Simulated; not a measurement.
# Bi4I4, r2SCAN: a self-consistent calculation at fixed positions

Program: an electronic-structure code (development build), plane waves with its own PAW datasets. The cell is a crystal's, with a point defect. It was generated, and needn't be a real material.

## Input

Lengths are in Å, energies in eV and positions fractional. Keys for the starting density, mixing and convergence are left out.

```yaml
crystal:
  lattice:
    - [0.06213, 4.405524, 0.021968]
    - [7.548232, -2.101882, -0.009336]
    - [3.390493, -0.004366, -10.026223]
  atoms:
    - { symbol: Bi, position: [0.842709, 0.704516, 0.614434] }
    - { symbol: I, position: [0.088645, 0.276616, 0.396685] }
    - { symbol: Bi, position: [0.259701, 0.391157, 0.729443] }
    - { symbol: Bi, position: [0.73995, 0.607891, 0.246294] }
    - { symbol: I, position: [0.852738, 0.647568, 0.98339] }
    - { symbol: Bi, position: [0.124722, 0.28964, 0.031789] }
    - { symbol: I, position: [0.48173, 0.057137, 0.76831] }
    - { symbol: I, position: [0.412661, 0.922137, 0.215287] }
kpoints:
  mp_grid: { grid: [4, 3, 2], shift: [0.5, 0.5, 0.5] }
magnetization:
  spin_polarized: false
scf:
  occupations: { method: gaussian, width: 0.021 }
  lower_state_search: "off"
hamiltonian:
  pseudopotentials: { kind: paw }
  xc: r2scan
basis:
  ecutwfc: 500
```

## Result

- Free energy: -79755.3794 eV per cell, -9969.4224 eV per atom (its zero depends on the PAW datasets)
- Energy extrapolated to zero smearing: -79755.3780 eV per cell
- Valence electrons: 128
- k-points at the start of the run: 12
- Spin: not polarised

Electrons near each atom are the smooth valence density's integral over a sphere (radii in Å: Bi 1.40, I 1.40). The spheres may overlap, only waves up to 11 Å⁻¹ are summed, and the values aren't ionic charges.

| Atom | Electrons |
|---|---|
| Bi 1 | 12.71 |
| I 2 | 15.02 |
| Bi 3 | 12.76 |
| Bi 4 | 12.64 |
| I 5 | 15.08 |
| Bi 6 | 12.65 |
| I 7 | 15.07 |
| I 8 | 15.04 |

Long-wave Fourier components of the smooth valence density, as the integral over the cell of the density times exp(-iG·r), in electrons:

| h k l | d, Å | Re | Im |
|---|---|---|---|
| 0 0 1 | 10.027 | 10.1 | -1.27 |
| 0 1 0 | 7.178 | -11.0 | -1.32 |
| 0 1 1 | 6.992 | 5.67 | 4.36 |
| 0 1 -1 | 5.113 | -8.27 | 4.50 |
| 0 0 2 | 5.013 | -19.2 | -5.82 |
| 0 1 2 | 4.915 | 1.89 | -1.94 |
| 1 0 0 | 4.245 | 6.72 | -3.38 |
| 1 -1 0 | 4.176 | 10.2 | -5.96 |
| 1 0 1 | 4.035 | 1.19 | -3.64 |
| 1 -1 -1 | 4.004 | -10.1 | -10.5 |
| 1 0 -1 | 3.795 | -4.78 | 6.85 |
| 0 2 1 | 3.786 | 12.5 | -0.90 |
| 1 -1 1 | 3.722 | 0.31 | -6.53 |
| 0 1 -2 | 3.604 | -32.0 | -2.74 |

This state isn't known to be the ground state.
